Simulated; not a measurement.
# Hg2Cs4S4, r2SCAN: a self-consistent calculation at fixed positions

Program: an electronic-structure code (development build), plane waves with its own PAW datasets. The cell is a known structure type with other elements put in, at an estimated volume. It was generated, and needn't be a real material.

## Input

Lengths are in Å, energies in eV and positions fractional. Keys for the starting density, mixing and convergence are left out.

```yaml
crystal:
  lattice:
    - [7.986502, 0.0, 0.0]
    - [0.0, 10.079801, 0.0]
    - [0.0, 0.0, 4.597003]
  atoms:
    - { symbol: Hg, position: [0.5, 0.5, 0.0], spin: 0.1 }
    - { symbol: Hg, position: [0.0, 0.0, 0.0], spin: 0.1 }
    - { symbol: Cs, position: [0.39222, 0.83311, 0.5], spin: 0.1 }
    - { symbol: Cs, position: [0.60778, 0.16689, 0.5], spin: 0.1 }
    - { symbol: Cs, position: [0.89222, 0.66689, 0.5], spin: 0.1 }
    - { symbol: Cs, position: [0.10778, 0.33311, 0.5], spin: 0.1 }
    - { symbol: S, position: [0.23025, 0.59445, 0.0], spin: 0.1 }
    - { symbol: S, position: [0.76975, 0.40555, 0.0], spin: 0.1 }
    - { symbol: S, position: [0.73025, 0.90555, 0.0], spin: 0.1 }
    - { symbol: S, position: [0.26975, 0.09445, 0.0], spin: 0.1 }
kpoints:
  mp_grid: { grid: [3, 2, 4], shift: [0.0, 0.5, 0.0] }
magnetization:
  spin_polarized: true
scf:
  occupations: { method: fermi_dirac, width: 0.0313 }
hamiltonian:
  pseudopotentials: { kind: paw }
  xc: r2scan
basis:
  ecutwfc: 500
total_charge: 1.0
```

## Result

- Free energy: -54037.3234 eV per cell, -5403.7323 eV per atom (its zero depends on the PAW datasets)
- Energy extrapolated to zero smearing: -54037.3090 eV per cell
- Valence electrons: 99
- k-points at the start of the run: 6
- Spin: collinear
- Total spin moment of the cell: about 1.0 μB

Electrons near each atom are the smooth valence density's integral over a sphere (radii in Å: Hg 1.40, Cs 1.40, S 1.32). The spheres may overlap, only waves up to 11 Å⁻¹ are summed, and the values aren't ionic charges. The spin moments are the program's own, from other spheres that don't overlap.

| Atom | Electrons | Spin moment, μB |
|---|---|---|
| Hg 1 | 18.64 | 0.02 |
| Hg 2 | 18.64 | 0.02 |
| Cs 3 | 6.67 | 0.01 |
| Cs 4 | 6.67 | 0.01 |
| Cs 5 | 6.67 | 0.01 |
| Cs 6 | 6.67 | 0.01 |
| S 7 | 5.22 | 0.15 |
| S 8 | 5.22 | 0.15 |
| S 9 | 5.22 | 0.15 |
| S 10 | 5.22 | 0.15 |

Long-wave Fourier components of the smooth valence density, as its integral over the cell times exp(-iG·r), in electrons:

| h k l | d, Å | Re | Im |
|---|---|---|---|
| 1 1 0 | 6.260 | 22.7 | 0.00 |
| 1 -1 0 | 6.260 | 22.7 | 0.00 |
| 0 2 0 | 5.040 | 28.5 | 0.00 |
| 0 0 1 | 4.597 | 28.0 | 0.00 |
| 1 2 0 | 4.262 | -4.43 | 0.00 |
| 1 -2 0 | 4.262 | 4.43 | 0.00 |
| 2 0 0 | 3.993 | 18.7 | 0.00 |
| 2 1 0 | 3.712 | -12.7 | 0.00 |
| 2 -1 0 | 3.712 | 12.7 | 0.00 |
| 1 1 1 | 3.705 | 34.1 | 0.00 |
| 1 1 -1 | 3.705 | 34.1 | 0.00 |
| 1 -1 1 | 3.705 | 34.1 | 0.00 |
| 1 -1 -1 | 3.705 | 34.1 | 0.00 |
| 0 2 1 | 3.396 | 39.6 | 0.00 |

This state isn't known to be the ground state.
